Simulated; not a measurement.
# Al2Th, PBE0 with spin-orbit coupling: a self-consistent calculation at fixed positions

Program: an electronic-structure code (development build), plane waves with its own PAW datasets. The cell matches entry 2310353 of the Crystallography Open Database, at 1.035 times its volume per atom.

## Input

Lengths are in Å, energies in eV and positions fractional. Keys for the starting density, mixing and convergence are left out.

```yaml
crystal:
  lattice:
    - [4.43856, 0.0, 0.0]
    - [-2.21928, 3.843906, 0.0]
    - [0.0, 0.0, 4.209956]
  atoms:
    - { symbol: Al, position: [0.3333, 0.6667, 0.5] }
    - { symbol: Al, position: [0.6666, 0.3333, 0.5] }
    - { symbol: Th, position: [0.0, 0.0, 0.0] }
kpoints:
  mp_grid: { grid: [3, 3, 3], shift: [0, 0, 0] }
magnetization:
  noncollinear: true
  spin_orbit: true
scf:
  occupations: { method: fermi_dirac, width: 0.0275 }
hamiltonian:
  pseudopotentials: { kind: paw_fr }
  xc: pbe0
basis:
  ecutwfc: 420
```

## Result

The hybrid ran on the mesh above. Its free energy and density were then corrected to a 5×5×4 mesh, by adding the change that a PBE run showed between the two meshes.

- Free energy: -14342.1975 eV per cell, -4780.7325 eV per atom (its zero depends on the PAW datasets)
- Valence electrons: 18
- k-points at the start of the run: 8
- Spin: spinor wavefunctions, with every site's spin moment under 0.01 μB

Electrons near each atom are the smooth valence density's integral over a sphere (radii in Å: Al 1.40, Th 1.40). The spheres may overlap, only waves up to 11 Å⁻¹ are summed, and the values aren't ionic charges.

| Atom | Electrons |
|---|---|
| Al 1 | 2.21 |
| Al 2 | 2.21 |
| Th 3 | 8.39 |

Long-wave Fourier components of the smooth valence density, as its integral over the cell times exp(-iG·r), in electrons:

| h k l | d, Å | Re | Im |
|---|---|---|---|
| 0 0 1 | 4.210 | 3.75 | 0.00 |
| 0 1 0 | 3.844 | 4.51 | 0.00 |
| 1 0 0 | 3.844 | 4.51 | 0.00 |
| 1 -1 0 | 3.844 | 4.51 | 0.00 |
| 0 1 1 | 2.839 | 3.60 | 0.00 |
| 0 1 -1 | 2.839 | 3.60 | 0.00 |
| 1 0 1 | 2.839 | 3.61 | 0.00 |
| 1 0 -1 | 2.839 | 3.61 | 0.00 |
| 1 -1 1 | 2.839 | 3.61 | 0.00 |
| 1 -1 -1 | 2.839 | 3.61 | 0.00 |
| 1 1 0 | 2.219 | 1.49 | 0.01 |
| 1 -2 0 | 2.219 | 1.49 | 0.01 |
| 2 -1 0 | 2.219 | 1.50 | -0.01 |
| 0 0 2 | 2.105 | 1.16 | 0.00 |

A later search on this cell and these settings reached a state 1.8 meV per atom lower, so the state above isn't the ground state.
